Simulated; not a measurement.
# Mn2W2O8, a composed functional: a self-consistent calculation at fixed positions

Program: an electronic-structure code (development build), plane waves with its own PAW datasets. The cell is strained, with displaced atoms. It was generated, and needn't be a real material.

## Input

Lengths are in Å, energies in eV and positions fractional. Keys for the starting density, mixing and convergence are left out.

```yaml
crystal:
  lattice:
    - [4.805248, -0.051942, 0.065197]
    - [-0.061946, 6.111735, -0.093351]
    - [-0.031454, -0.079848, 4.914924]
  atoms:
    - { symbol: Mn, position: [0.480988, 0.674873, 0.23289] }
    - { symbol: Mn, position: [0.506232, 0.299013, 0.749419] }
    - { symbol: W, position: [0.000365, 0.188016, 0.250988] }
    - { symbol: W, position: [0.000399, 0.814778, 0.756155] }
    - { symbol: O, position: [0.223, 0.111958, 0.947357] }
    - { symbol: O, position: [0.791671, 0.084192, 0.554351] }
    - { symbol: O, position: [0.772864, 0.896553, 0.074655] }
    - { symbol: O, position: [0.190874, 0.888746, 0.464917] }
    - { symbol: O, position: [0.235927, 0.37857, 0.396103] }
    - { symbol: O, position: [0.758716, 0.389294, 0.091689] }
    - { symbol: O, position: [0.747508, 0.633207, 0.617825] }
    - { symbol: O, position: [0.243143, 0.616663, 0.889491] }
kpoints:
  mp_grid: { grid: [4, 3, 4], shift: [0.0, 0.5, 0.5] }
magnetization:
  spin_polarized: false
scf:
  occupations: { method: fermi_dirac }
  lower_state_search: "off"
hamiltonian:
  pseudopotentials: { kind: paw }
  xc: { exchange: r2scan, correlation: pbe }
basis:
  ecutwfc: 500
```

## Result

- Free energy: -33144.5776 eV per cell, -2762.0481 eV per atom (its zero depends on the PAW datasets)
- Energy extrapolated to zero smearing: -33144.3686 eV per cell
- Valence electrons: 106
- k-points at the start of the run: 24
- Spin: not polarised

Electrons near each atom are the smooth valence density's integral over a sphere (radii in Å: Mn 1.40, W 1.40, O 0.95). The spheres may overlap, only waves up to 11 Å⁻¹ are summed, and the values aren't ionic charges.

| Atom | Electrons |
|---|---|
| Mn 1 | 14.07 |
| Mn 2 | 14.12 |
| W 3 | 13.38 |
| W 4 | 13.73 |
| O 5 | 5.81 |
| O 6 | 5.79 |
| O 7 | 5.76 |
| O 8 | 5.88 |
| O 9 | 5.83 |
| O 10 | 5.71 |
| O 11 | 5.81 |
| O 12 | 5.77 |

Long-wave Fourier components of the smooth valence density, as its integral over the cell times exp(-iG·r), in electrons:

| h k l | d, Å | Re | Im |
|---|---|---|---|
| 0 1 0 | 6.108 | 0.36 | 0.14 |
| 0 0 1 | 4.913 | 1.68 | 0.92 |
| 1 0 0 | 4.805 | 1.37 | -0.76 |
| 0 1 -1 | 3.888 | -2.29 | -1.32 |
| 1 -1 0 | 3.816 | 18.3 | 0.69 |
| 0 1 1 | 3.771 | -1.30 | 1.79 |
| 1 1 0 | 3.739 | 18.7 | 2.17 |
| 1 0 1 | 3.447 | -3.34 | -0.26 |
| 1 0 -1 | 3.424 | -1.30 | 0.67 |
| 0 2 0 | 3.054 | -18.9 | -1.88 |
| 1 -1 1 | 3.050 | 32.7 | -0.88 |
| 1 1 -1 | 2.995 | 29.2 | -0.74 |
| 1 -1 -1 | 2.978 | -33.2 | 0.98 |
| 1 1 1 | 2.955 | -30.4 | -3.51 |

This state isn't known to be the ground state.
